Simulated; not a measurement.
# PtSnLu, r2SCAN0: a self-consistent calculation at fixed positions

Program: an electronic-structure code (development build), plane waves with its own PAW datasets. The cell is a known structure type with other elements put in, at an estimated volume. It was generated, and needn't be a real material.

## Input

Lengths are in Å, energies in eV and positions fractional. Keys for the starting density, mixing and convergence are left out.

```yaml
crystal:
  lattice:
    - [0.0, 3.184531, 3.184531]
    - [3.184531, 0.0, 3.184531]
    - [3.184531, 3.184531, 0.0]
  atoms:
    - { symbol: Pt, position: [0.5, 0.5, 0.5] }
    - { symbol: Sn, position: [0.0, 0.0, 0.0] }
    - { symbol: Lu, position: [0.25, 0.25, 0.25] }
kpoints:
  mp_grid: { grid: [3, 3, 3], shift: [0, 0, 0] }
magnetization:
  spin_polarized: false
scf:
  occupations: { method: fermi_dirac }
hamiltonian:
  pseudopotentials: { kind: paw }
  xc: r2scan0
basis:
  ecutwfc: 500
```

## Result

The hybrid ran on the mesh above. Its free energy and density were then corrected to a 5×5×5 mesh, by adding the change that an r2SCAN run showed between the two meshes.

- Free energy: -33311.3769 eV per cell, -11103.7923 eV per atom (its zero depends on the PAW datasets)
- Valence electrons: 57
- k-points at the start of the run: 4
- Spin: not polarised

Electrons near each atom are the smooth valence density's integral over a sphere (radii in Å: Pt 1.40, Sn 1.40, Lu 1.40). The spheres may overlap, only waves up to 11 Å⁻¹ are summed, and the values aren't ionic charges.

| Atom | Electrons |
|---|---|
| Pt 1 | 17.10 |
| Sn 2 | 12.46 |
| Lu 3 | 23.26 |

Long-wave Fourier components of the smooth valence density, as the integral over the cell of the density times exp(-iG·r), in electrons:

| h k l | d, Å | Re | Im |
|---|---|---|---|
| 0 0 1 | 3.677 | -3.30 | -19.0 |
| 0 1 0 | 3.677 | -3.30 | -19.0 |
| 1 0 0 | 3.677 | -3.30 | -19.0 |
| 1 1 1 | 3.677 | -3.30 | 19.0 |
| 0 1 1 | 3.184 | 2.25 | 0.00 |
| 1 0 1 | 3.184 | 2.25 | 0.00 |
| 1 1 0 | 3.184 | 2.25 | 0.00 |
| 0 1 -1 | 2.252 | 27.8 | 0.00 |
| 1 0 -1 | 2.252 | 27.8 | 0.00 |
| 1 1 2 | 2.252 | 27.8 | 0.00 |
| 1 2 1 | 2.252 | 27.8 | 0.00 |
| 1 -1 0 | 2.252 | 27.8 | 0.00 |
| 2 1 1 | 2.252 | 27.8 | 0.00 |
| 0 1 2 | 1.920 | -0.97 | 12.0 |

This state isn't known to be the ground state.
